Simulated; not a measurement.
# TiZr7O16, PBEsol +U: a self-consistent calculation at fixed positions

Program: an electronic-structure code (development build), plane waves with its own PAW datasets. The cell is a crystal's, with a point defect. It was generated, and needn't be a real material.

## Input

Lengths are in Å, energies in eV and positions fractional. Keys for the starting density, mixing and convergence are left out.

```yaml
crystal:
  lattice:
    - [0.0, 5.11580685, 5.11580685]
    - [5.11580685, 0.0, 5.11580685]
    - [5.11580685, 5.11580685, 0.0]
  atoms:
    - { symbol: Ti, position: [0.0, 0.0, 0.0], spin: 2.0 }
    - { symbol: Zr, position: [0.0, 0.0, 0.5] }
    - { symbol: Zr, position: [0.0, 0.5, 0.0] }
    - { symbol: Zr, position: [0.0, 0.5, 0.5] }
    - { symbol: Zr, position: [0.5, 0.0, 0.0] }
    - { symbol: Zr, position: [0.5, 0.0, 0.5] }
    - { symbol: Zr, position: [0.5, 0.5, 0.0] }
    - { symbol: Zr, position: [0.5, 0.5, 0.5] }
    - { symbol: O, position: [0.125, 0.125, 0.125] }
    - { symbol: O, position: [0.125, 0.125, 0.625] }
    - { symbol: O, position: [0.125, 0.625, 0.125] }
    - { symbol: O, position: [0.125, 0.625, 0.625] }
    - { symbol: O, position: [0.625, 0.125, 0.125] }
    - { symbol: O, position: [0.625, 0.125, 0.625] }
    - { symbol: O, position: [0.625, 0.625, 0.125] }
    - { symbol: O, position: [0.625, 0.625, 0.625] }
    - { symbol: O, position: [0.375, 0.375, 0.375] }
    - { symbol: O, position: [0.375, 0.375, 0.875] }
    - { symbol: O, position: [0.375, 0.875, 0.375] }
    - { symbol: O, position: [0.375, 0.875, 0.875] }
    - { symbol: O, position: [0.875, 0.375, 0.375] }
    - { symbol: O, position: [0.875, 0.375, 0.875] }
    - { symbol: O, position: [0.875, 0.875, 0.375] }
    - { symbol: O, position: [0.875, 0.875, 0.875] }
kpoints:
  mp_grid: { grid: [3, 3, 3], shift: [0.0, 0.0, 0.0] }
magnetization:
  spin_polarized: true
scf:
  occupations: { method: fermi_dirac }
hamiltonian:
  pseudopotentials: { kind: paw }
  xc: pbesol
  hubbard:
    projectors: all-electron-ortho-atomic
    sites: [{ species: Ti, l: d, u_eff: 5.12 }]
basis:
  ecutwfc: 420
total_charge: -2
```

## Result

- Free energy: -40356.7136 eV per cell, -1681.5297 eV per atom (its zero depends on the PAW datasets)
- Energy extrapolated to zero smearing: -40356.7093 eV per cell
- Valence electrons: 194
- k-points at the start of the run: 4
- Spin: collinear
- Total spin moment of the cell: about 2.0 μB

Electrons near each atom are the smooth valence density's integral over a sphere (radii in Å: Ti 1.40, Zr 1.40, O 0.95). The spheres may overlap, only waves up to 11 Å⁻¹ are summed, and the values aren't ionic charges. The spin moments are the program's own, from other spheres that don't overlap.

| Atom | Electrons | Spin moment, μB |
|---|---|---|
| Ti 1 | 11.16 | 1.39 |
| Zr 2 | 10.22 | 0.01 |
| Zr 3 | 10.22 | 0.01 |
| Zr 4 | 10.22 | 0.01 |
| Zr 5 | 10.22 | 0.01 |
| Zr 6 | 10.22 | 0.01 |
| Zr 7 | 10.22 | 0.01 |
| Zr 8 | 10.23 | 0.01 |
| O 9 | 5.76 | 0.00 |
| O 10 | 5.76 | 0.00 |
| O 11 | 5.76 | 0.00 |
| O 12 | 5.79 | 0.00 |
| O 13 | 5.76 | 0.00 |
| O 14 | 5.79 | 0.00 |
| O 15 | 5.79 | 0.00 |
| O 16 | 5.79 | 0.00 |
| O 17 | 5.79 | 0.00 |
| O 18 | 5.79 | 0.00 |
| O 19 | 5.79 | 0.00 |
| O 20 | 5.76 | 0.00 |
| O 21 | 5.79 | 0.00 |
| O 22 | 5.76 | 0.00 |
| O 23 | 5.76 | 0.00 |
| O 24 | 5.76 | 0.00 |

Eigenvalues of the Hubbard occupation matrices (spin up; spin down):

- Ti 1 3d: 0.11 0.11 0.11 0.97 0.97; 0.03 0.03 0.10 0.10 0.10

Long-wave Fourier components of the smooth valence density, as its integral over the cell times exp(-iG·r), in electrons:

| h k l | d, Å | Re | Im |
|---|---|---|---|
| 0 0 1 | 5.907 | 0.86 | 0.00 |
| 0 1 0 | 5.907 | 0.86 | 0.00 |
| 1 0 0 | 5.907 | 0.86 | 0.00 |
| 1 1 1 | 5.907 | 0.86 | 0.00 |
| 0 1 1 | 5.116 | 0.90 | 0.00 |
| 1 0 1 | 5.116 | 0.90 | 0.00 |
| 1 1 0 | 5.116 | 0.90 | 0.00 |
| 0 1 -1 | 3.617 | 1.36 | 0.00 |
| 1 0 -1 | 3.617 | 1.36 | 0.00 |
| 1 1 2 | 3.617 | 1.36 | 0.00 |
| 1 -1 0 | 3.617 | 1.36 | 0.00 |
| 1 2 1 | 3.617 | 1.36 | 0.00 |
| 2 1 1 | 3.617 | 1.36 | 0.00 |
| 0 1 2 | 3.085 | 1.44 | 0.00 |

This state isn't known to be the ground state.
